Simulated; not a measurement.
# RuNaO2, PBE with spin-orbit coupling: a self-consistent calculation at fixed positions

Program: an electronic-structure code (development build), plane waves with its own PAW datasets. The cell is strained, with displaced atoms. It was generated, and needn't be a real material.

## Input

Lengths are in Å, energies in eV and positions fractional. Keys for the starting density, mixing and convergence are left out.

```yaml
crystal:
  lattice:
    - [1.413087, 2.64421, -0.093932]
    - [-1.597709, 2.750801, -0.059461]
    - [-0.001244, -1.959637, 5.606869]
  atoms:
    - { symbol: Ru, position: [0.485833, 0.505951, 0.485692], spin: 2, spin_axis: [0.47109, 0.88153, -0.03132] }
    - { symbol: Na, position: [0.972958, 0.012066, 0.004418] }
    - { symbol: O, position: [0.221835, 0.246917, 0.705753] }
    - { symbol: O, position: [0.781948, 0.755173, 0.293573] }
kpoints:
  mp_grid: { grid: [7, 7, 3], shift: [0.0, 0.5, 0.0] }
magnetization:
  noncollinear: true
  spin_orbit: true
scf:
  occupations: { method: fermi_dirac }
hamiltonian:
  pseudopotentials: { kind: paw_fr }
  xc: pbe
basis:
  ecutwfc: 420
```

## Result

- Free energy: -8500.6071 eV per cell, -2125.1518 eV per atom (its zero depends on the PAW datasets)
- Energy extrapolated to zero smearing: -8500.5760 eV per cell
- Valence electrons: 37
- k-points at the start of the run: 147
- Spin: spinor wavefunctions
- Total spin moment of the cell: about (0.8, 0.3, -0.4) μB

Electrons near each atom are the smooth valence density's integral over a sphere (radii in Å: Ru 1.40, Na 1.40, O 0.95). The spheres may overlap, only waves up to 11 Å⁻¹ are summed, and the values aren't ionic charges. The spin moments are the program's own, under a smooth weight round each atom that overlaps its neighbours', so an atom can show some of a neighbour's spin and they needn't add up to the total.

| Atom | Electrons | Spin moment (x, y, z), μB |
|---|---|---|
| Ru 1 | 15.44 | 0.59, 0.24, -0.32 |
| Na 2 | 8.46 | 0.00, 0.00, 0.00 |
| O 3 | 5.65 | 0.11, 0.04, -0.06 |
| O 4 | 5.73 | 0.13, 0.05, -0.07 |

Long-wave Fourier components of the smooth valence density, as the integral over the cell of the density times exp(-iG·r), in electrons:

| h k l | d, Å | Re | Im |
|---|---|---|---|
| 0 0 1 | 5.548 | -8.49 | -1.41 |
| 0 0 2 | 2.774 | 7.88 | 1.21 |
| 1 1 -1 | 2.679 | -1.78 | 1.10 |
| 0 1 0 | 2.668 | -2.04 | -0.17 |
| 0 1 -1 | 2.578 | 6.68 | -1.29 |
| 1 1 0 | 2.516 | 6.53 | 1.14 |
| 1 0 0 | 2.500 | -0.49 | 0.32 |
| 1 0 -1 | 2.471 | 6.20 | 1.30 |
| 1 1 -2 | 2.321 | 19.8 | -0.22 |
| 0 1 1 | 2.262 | 19.4 | -0.25 |
| 1 0 1 | 2.126 | 17.7 | 1.89 |
| 0 1 -2 | 2.106 | 2.47 | 1.23 |
| 1 0 -2 | 2.073 | 1.35 | 1.74 |
| 1 1 1 | 2.034 | 2.25 | -0.53 |

This state isn't known to be the ground state.
